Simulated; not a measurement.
# MgAlF5, PBE: a self-consistent calculation at fixed positions

Program: an electronic-structure code (development build), plane waves with its own PAW datasets. The cell is strained, with displaced atoms. It was generated, and needn't be a real material.

## Input

Lengths are in Å, energies in eV and positions fractional. Keys for the starting density, mixing and convergence are left out.

```yaml
crystal:
  lattice:
    - [0.012617, -0.003138, 3.529471]
    - [3.644136, -3.063445, 1.780387]
    - [3.636599, 3.069474, -1.754506]
  atoms:
    - { symbol: Mg, position: [0.005267, 0.011268, 0.997219] }
    - { symbol: Al, position: [0.98701, 0.513504, 0.459172] }
    - { symbol: F, position: [0.023112, 0.76058, 0.784061] }
    - { symbol: F, position: [0.988944, 0.228681, 0.231667] }
    - { symbol: F, position: [0.515206, 0.516919, 0.492232] }
    - { symbol: F, position: [0.709466, 0.773325, 0.252079] }
    - { symbol: F, position: [0.306063, 0.200509, 0.795529] }
kpoints:
  mp_grid: { grid: [6, 4, 4], shift: [0.5, 0.5, 0.0] }
magnetization:
  spin_polarized: false
scf:
  occupations: { method: fermi_dirac }
  lower_state_search: "off"
hamiltonian:
  pseudopotentials: { kind: paw }
  xc: pbe
basis:
  ecutwfc: 420
```

## Result

- Free energy: -6510.8040 eV per cell, -930.1149 eV per atom (its zero depends on the PAW datasets)
- Energy extrapolated to zero smearing: -6510.8040 eV per cell
- Valence electrons: 48
- k-points at the start of the run: 48
- Spin: not polarised

Electrons near each atom are the smooth valence density's integral over a sphere (radii in Å: Mg 1.40, Al 1.40, F 0.96). The spheres may overlap, only waves up to 11 Å⁻¹ are summed, and the values aren't ionic charges.

| Atom | Electrons |
|---|---|
| Mg 1 | 10.97 |
| Al 2 | 5.86 |
| F 3 | 6.81 |
| F 4 | 6.85 |
| F 5 | 6.85 |
| F 6 | 6.92 |
| F 7 | 6.76 |

Long-wave Fourier components of the smooth valence density, as its integral over the cell times exp(-iG·r), in electrons:

| h k l | d, Å | Re | Im |
|---|---|---|---|
| 0 0 1 | 4.693 | 4.48 | -0.76 |
| 0 1 0 | 4.685 | 4.80 | 0.51 |
| 0 1 1 | 3.640 | 14.4 | -1.22 |
| 1 1 0 | 3.185 | 3.26 | -2.29 |
| 1 0 -1 | 3.167 | 1.83 | -2.26 |
| 0 1 -1 | 3.065 | 14.0 | -3.20 |
| 1 1 -1 | 3.061 | 12.6 | 0.78 |
| 1 0 0 | 3.056 | 9.78 | 0.12 |
| 1 2 0 | 2.349 | -8.52 | -0.17 |
| 1 1 1 | 2.349 | -8.94 | 0.97 |
| 0 0 2 | 2.346 | -6.44 | 4.36 |
| 0 2 0 | 2.343 | -6.60 | -3.95 |
| 1 0 -2 | 2.337 | -7.02 | -0.12 |
| 1 -1 -1 | 2.333 | -11.1 | 0.52 |

This state isn't known to be the ground state.
